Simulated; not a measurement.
# NaRhHg2F6, PBE: a self-consistent calculation at fixed positions

Program: an electronic-structure code (development build), plane waves with its own PAW datasets. The cell is a known structure type with other elements put in, then strained and with its atoms displaced. It was generated, and needn't be a real material.

## Input

Lengths are in Å, energies in eV and positions fractional. Keys for the starting density, mixing and convergence are left out.

```yaml
crystal:
  lattice:
    - [0.083945, 4.052239, 4.058815]
    - [4.004486, 0.084113, 4.058646]
    - [3.97912, 4.026704, 0.10948]
  atoms:
    - { symbol: Na, position: [0.488652, 0.51964, 0.492147] }
    - { symbol: Rh, position: [0.020131, 0.991895, 0.998771] }
    - { symbol: Hg, position: [0.256294, 0.245438, 0.254565] }
    - { symbol: Hg, position: [0.739307, 0.754502, 0.752036] }
    - { symbol: F, position: [0.776972, 0.250503, 0.213288] }
    - { symbol: F, position: [0.232793, 0.766815, 0.239328] }
    - { symbol: F, position: [0.235216, 0.783497, 0.76256] }
    - { symbol: F, position: [0.777781, 0.224126, 0.772223] }
    - { symbol: F, position: [0.233948, 0.234052, 0.756358] }
    - { symbol: F, position: [0.761533, 0.759754, 0.244328] }
kpoints:
  mp_grid: { grid: [4, 4, 4], shift: [0.5, 0.5, 0.5] }
magnetization:
  spin_polarized: false
scf:
  occupations: { method: fermi_dirac }
  lower_state_search: "off"
hamiltonian:
  pseudopotentials: { kind: paw }
  xc: pbe
basis:
  ecutwfc: 420
```

## Result

- Free energy: -40362.6918 eV per cell, -4036.2692 eV per atom (its zero depends on the PAW datasets)
- Energy extrapolated to zero smearing: -40362.6229 eV per cell
- Valence electrons: 108
- k-points at the start of the run: 32
- Spin: not polarised

Electrons near each atom are the smooth valence density's integral over a sphere (radii in Å: Na 1.40, Rh 1.40, Hg 1.40, F 0.96). The spheres may overlap, only waves up to 11 Å⁻¹ are summed, and the values aren't ionic charges.

| Atom | Electrons |
|---|---|
| Na 1 | 8.83 |
| Rh 2 | 18.02 |
| Hg 3 | 18.40 |
| Hg 4 | 18.40 |
| F 5 | 6.74 |
| F 6 | 6.79 |
| F 7 | 6.83 |
| F 8 | 6.73 |
| F 9 | 6.77 |
| F 10 | 6.71 |

Long-wave Fourier components of the smooth valence density, as its integral over the cell times exp(-iG·r), in electrons:

| h k l | d, Å | Re | Im |
|---|---|---|---|
| 1 1 1 | 4.706 | 11.6 | -1.01 |
| 0 1 0 | 4.577 | 10.7 | 1.54 |
| 1 0 0 | 4.575 | 8.51 | -2.29 |
| 0 0 1 | 4.538 | 9.23 | -0.21 |
| 1 1 0 | 4.002 | 1.99 | -3.98 |
| 1 0 1 | 3.996 | 2.27 | 1.02 |
| 0 1 1 | 3.948 | 2.40 | 1.28 |
| 2 1 1 | 2.867 | 30.4 | -2.19 |
| 1 2 1 | 2.850 | 30.6 | -0.01 |
| 1 1 2 | 2.829 | 30.4 | 0.09 |
| 0 1 -1 | 2.790 | 29.5 | -2.98 |
| 1 -1 0 | 2.789 | 29.7 | -0.30 |
| 1 0 -1 | 2.773 | 29.7 | 0.62 |
| 2 2 1 | 2.450 | 0.67 | -1.37 |

This state isn't known to be the ground state.
